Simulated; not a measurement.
# I2Li2O4H8, a composed functional: a self-consistent calculation at fixed positions

Program: an electronic-structure code (development build), plane waves with its own PAW datasets. The cell is a crystal's, with a point defect. It was generated, and needn't be a real material.

## Input

Lengths are in Å, energies in eV and positions fractional. Keys for the starting density, mixing and convergence are left out.

```yaml
crystal:
  lattice:
    - [5.292276, 0.09826, 0.022606]
    - [2.705457, 6.342852, 0.122945]
    - [1.171783, 3.216596, 6.334077]
  atoms:
    - { symbol: I, position: [0.258364, 0.125939, 0.222079] }
    - { symbol: I, position: [0.757873, 0.868783, 0.775233] }
    - { symbol: Li, position: [0.324687, 0.380791, 0.482913] }
    - { symbol: Li, position: [0.71217, 0.595426, 0.523081] }
    - { symbol: O, position: [0.984234, 0.70103, 0.309035] }
    - { symbol: O, position: [0.987922, 0.307284, 0.691059] }
    - { symbol: H, position: [0.612586, 0.471014, 0.315845] }
    - { symbol: O, position: [0.410405, 0.520102, 0.689311] }
    - { symbol: H, position: [0.973056, 0.726462, 0.159269] }
    - { symbol: H, position: [0.012007, 0.281885, 0.833159] }
    - { symbol: O, position: [0.071202, 0.807274, 0.289395] }
    - { symbol: H, position: [0.942139, 0.182882, 0.700444] }
    - { symbol: H, position: [0.550491, 0.637959, 0.159418] }
    - { symbol: H, position: [0.434323, 0.364717, 0.829447] }
    - { symbol: H, position: [0.714594, 0.365913, 0.262722] }
    - { symbol: H, position: [0.269257, 0.631382, 0.747528] }
kpoints:
  mp_grid: { grid: [4, 3, 3], shift: [0.0, 0.0, 0.0] }
magnetization:
  spin_polarized: false
scf:
  occupations: { method: gaussian, width: 0.0494 }
  lower_state_search: "off"
hamiltonian:
  pseudopotentials: { kind: paw }
  xc: { exchange: { rpbe: 0.38, rpw86: 0.62 }, correlation: pbe }
basis:
  ecutwfc: 420
```

## Result

- Free energy: -17913.4645 eV per cell, -1119.5915 eV per atom (its zero depends on the PAW datasets)
- Energy extrapolated to zero smearing: -17913.4638 eV per cell
- Valence electrons: 72
- k-points at the start of the run: 19
- Spin: not polarised

Electrons near each atom are the smooth valence density's integral over a sphere (radii in Å: I 1.40, Li 1.40, O 0.95, H 0.66). The spheres may overlap, only waves up to 11 Å⁻¹ are summed, and the values aren't ionic charges.

| Atom | Electrons |
|---|---|
| I 1 | 15.09 |
| I 2 | 15.09 |
| Li 3 | 2.67 |
| Li 4 | 3.50 |
| O 5 | 7.37 |
| O 6 | 6.05 |
| H 7 | 0.73 |
| O 8 | 5.92 |
| H 9 | 0.99 |
| H 10 | 1.02 |
| O 11 | 7.20 |
| H 12 | 1.09 |
| H 13 | 0.55 |
| H 14 | 0.91 |
| H 15 | 0.63 |
| H 16 | 0.90 |

Long-wave Fourier components of the smooth valence density, as its integral over the cell times exp(-iG·r), in electrons:

| h k l | d, Å | Re | Im |
|---|---|---|---|
| 0 0 1 | 6.271 | -6.45 | -0.06 |
| 0 1 1 | 5.681 | 4.13 | -7.59 |
| 0 1 0 | 5.567 | 6.13 | 4.93 |
| 1 0 0 | 4.827 | 8.91 | -3.23 |
| 1 1 0 | 4.607 | -13.2 | 5.10 |
| 1 1 1 | 4.565 | -11.6 | 0.22 |
| 1 0 -1 | 3.887 | 20.3 | 6.10 |
| 1 0 1 | 3.766 | -23.3 | -4.94 |
| 0 1 2 | 3.523 | -22.8 | -0.48 |
| 0 1 -1 | 3.442 | 11.0 | 5.08 |
| 1 2 1 | 3.333 | -0.42 | -3.06 |
| 1 1 -1 | 3.209 | 2.56 | -2.48 |
| 1 1 2 | 3.167 | -3.61 | -4.61 |
| 1 -1 -1 | 3.165 | 31.1 | -2.92 |

This state isn't known to be the ground state.
